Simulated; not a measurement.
# Si4Zr4Se4, PBE: a self-consistent calculation at fixed positions

Program: an electronic-structure code (development build), plane waves with its own PAW datasets. The cell is a crystal's, with a point defect. It was generated, and needn't be a real material.

## Input

Lengths are in Å, energies in eV and positions fractional. Keys for the starting density, mixing and convergence are left out.

```yaml
crystal:
  lattice:
    - [7.364724, -0.002683, -0.11075]
    - [-0.001341, 3.584539, 0.007101]
    - [-0.12692, 0.016276, 8.494068]
  atoms:
    - { symbol: Si, position: [0.003173, 0.503065, 0.250059] }
    - { symbol: Zr, position: [0.497706, 0.493461, 0.261718] }
    - { symbol: Zr, position: [0.254231, 0.988902, 0.746209] }
    - { symbol: Zr, position: [0.748851, 0.992736, 0.73999] }
    - { symbol: Si, position: [0.001897, 0.009176, 0.008085] }
    - { symbol: Si, position: [0.492334, 0.006093, 0.00271] }
    - { symbol: Zr, position: [0.253984, 0.512738, 0.996837] }
    - { symbol: Si, position: [0.75042, 0.499854, 0.998495] }
    - { symbol: Se, position: [0.991154, 0.507565, 0.610805] }
    - { symbol: Se, position: [0.498433, 0.49354, 0.609511] }
    - { symbol: Se, position: [0.245914, 0.009158, 0.386347] }
    - { symbol: Se, position: [0.748377, 0.99685, 0.379619] }
kpoints:
  mp_grid: { grid: [3, 5, 2], shift: [0.5, 0.5, 0.0] }
magnetization:
  spin_polarized: false
scf:
  occupations: { method: fermi_dirac }
  lower_state_search: "off"
hamiltonian:
  pseudopotentials: { kind: paw }
  xc: pbe
basis:
  ecutwfc: 420
```

## Result

- Free energy: -41160.7039 eV per cell, -3430.0587 eV per atom (its zero depends on the PAW datasets)
- Energy extrapolated to zero smearing: -41160.6151 eV per cell
- Valence electrons: 128
- k-points at the start of the run: 16
- Spin: not polarised

Electrons near each atom are the smooth valence density's integral over a sphere (radii in Å: Si 1.40, Zr 1.40, Se 1.40). The spheres may overlap, only waves up to 11 Å⁻¹ are summed, and the values aren't ionic charges.

| Atom | Electrons |
|---|---|
| Si 1 | 3.02 |
| Zr 2 | 10.10 |
| Zr 3 | 10.17 |
| Zr 4 | 10.02 |
| Si 5 | 3.55 |
| Si 6 | 3.71 |
| Zr 7 | 10.59 |
| Si 8 | 3.39 |
| Se 9 | 15.10 |
| Se 10 | 15.15 |
| Se 11 | 15.07 |
| Se 12 | 15.06 |

Long-wave Fourier components of the smooth valence density, as the integral over the cell of the density times exp(-iG·r), in electrons:

| h k l | d, Å | Re | Im |
|---|---|---|---|
| 0 0 1 | 8.491 | -26.3 | 6.44 |
| 1 0 0 | 7.362 | -7.65 | -7.00 |
| 1 0 -1 | 5.647 | 0.30 | -13.7 |
| 1 0 1 | 5.482 | 0.41 | -1.16 |
| 0 0 2 | 4.246 | -4.20 | 0.30 |
| 1 0 -2 | 3.727 | 4.17 | -5.60 |
| 2 0 0 | 3.681 | -11.3 | 1.66 |
| 1 0 2 | 3.631 | 6.65 | -7.46 |
| 0 1 0 | 3.584 | -0.03 | 0.60 |
| 2 0 -1 | 3.415 | -4.18 | -8.80 |
| 2 0 1 | 3.341 | -7.47 | 8.81 |
| 0 1 1 | 3.307 | -5.96 | -8.89 |
| 0 1 -1 | 3.298 | -3.21 | 10.2 |
| 1 -1 0 | 3.224 | 5.52 | 3.35 |

This state isn't known to be the ground state.
